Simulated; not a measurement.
# F5Be2K, PBE: a self-consistent calculation at fixed positions

Program: an electronic-structure code (development build), plane waves with its own PAW datasets. The cell is a known structure type with other elements put in, then strained and with its atoms displaced. It was generated, and needn't be a real material.

## Input

Lengths are in Å, energies in eV and positions fractional. Keys for the starting density, mixing and convergence are left out.

```yaml
crystal:
  lattice:
    - [4.04029, 2.31776, -0.051801]
    - [4.081776, -2.32455, -0.010521]
    - [0.156528, 0.020083, -6.114322]
  atoms:
    - { symbol: F, position: [0.320389, 0.312441, 0.203583] }
    - { symbol: F, position: [0.601095, 0.914148, 0.483955] }
    - { symbol: Be, position: [0.691192, 0.617379, 0.580705] }
    - { symbol: F, position: [0.693774, 0.650049, 0.835547] }
    - { symbol: F, position: [0.052552, 0.351163, 0.531858] }
    - { symbol: Be, position: [0.373226, 0.271831, 0.437976] }
    - { symbol: F, position: [0.460575, 0.465854, 0.525094] }
    - { symbol: K, position: [0.99763, 0.987247, 0.002319] }
kpoints:
  mp_grid: { grid: [5, 5, 3], shift: [0.0, 0.0, 0.5] }
magnetization:
  spin_polarized: false
scf:
  occupations: { method: fermi_dirac }
  lower_state_search: "off"
hamiltonian:
  pseudopotentials: { kind: paw }
  xc: pbe
basis:
  ecutwfc: 420
```

## Result

- Free energy: -5774.8478 eV per cell, -721.8560 eV per atom (its zero depends on the PAW datasets)
- Energy extrapolated to zero smearing: -5774.8478 eV per cell
- Valence electrons: 48
- k-points at the start of the run: 38
- Spin: not polarised

Electrons near each atom are the smooth valence density's integral over a sphere (radii in Å: F 0.96, Be 1.31, K 1.40). The spheres may overlap, only waves up to 11 Å⁻¹ are summed, and the values aren't ionic charges.

| Atom | Electrons |
|---|---|
| F 1 | 6.80 |
| F 2 | 6.93 |
| Be 3 | 6.79 |
| F 4 | 6.75 |
| F 5 | 6.90 |
| Be 6 | 9.12 |
| F 7 | 6.92 |
| K 8 | 7.78 |

Long-wave Fourier components of the smooth valence density, as the integral over the cell of the density times exp(-iG·r), in electrons:

| h k l | d, Å | Re | Im |
|---|---|---|---|
| 0 0 1 | 6.112 | -9.19 | 1.06 |
| 1 1 0 | 4.059 | -8.08 | -0.24 |
| 0 1 0 | 4.047 | -5.04 | -3.65 |
| 1 0 0 | 4.012 | -4.61 | 0.59 |
| 1 1 1 | 3.434 | 18.0 | 0.82 |
| 1 0 1 | 3.397 | -0.15 | 2.49 |
| 0 1 1 | 3.384 | -0.66 | 1.23 |
| 0 1 -1 | 3.365 | 15.9 | 7.54 |
| 1 1 -1 | 3.330 | -0.59 | -1.94 |
| 1 0 -1 | 3.313 | 18.4 | -0.19 |
| 0 0 2 | 3.056 | 14.3 | -1.15 |
| 1 1 2 | 2.482 | 8.43 | -2.19 |
| 1 0 2 | 2.464 | -5.26 | 0.16 |
| 0 1 2 | 2.446 | -4.14 | 1.89 |

This state isn't known to be the ground state.
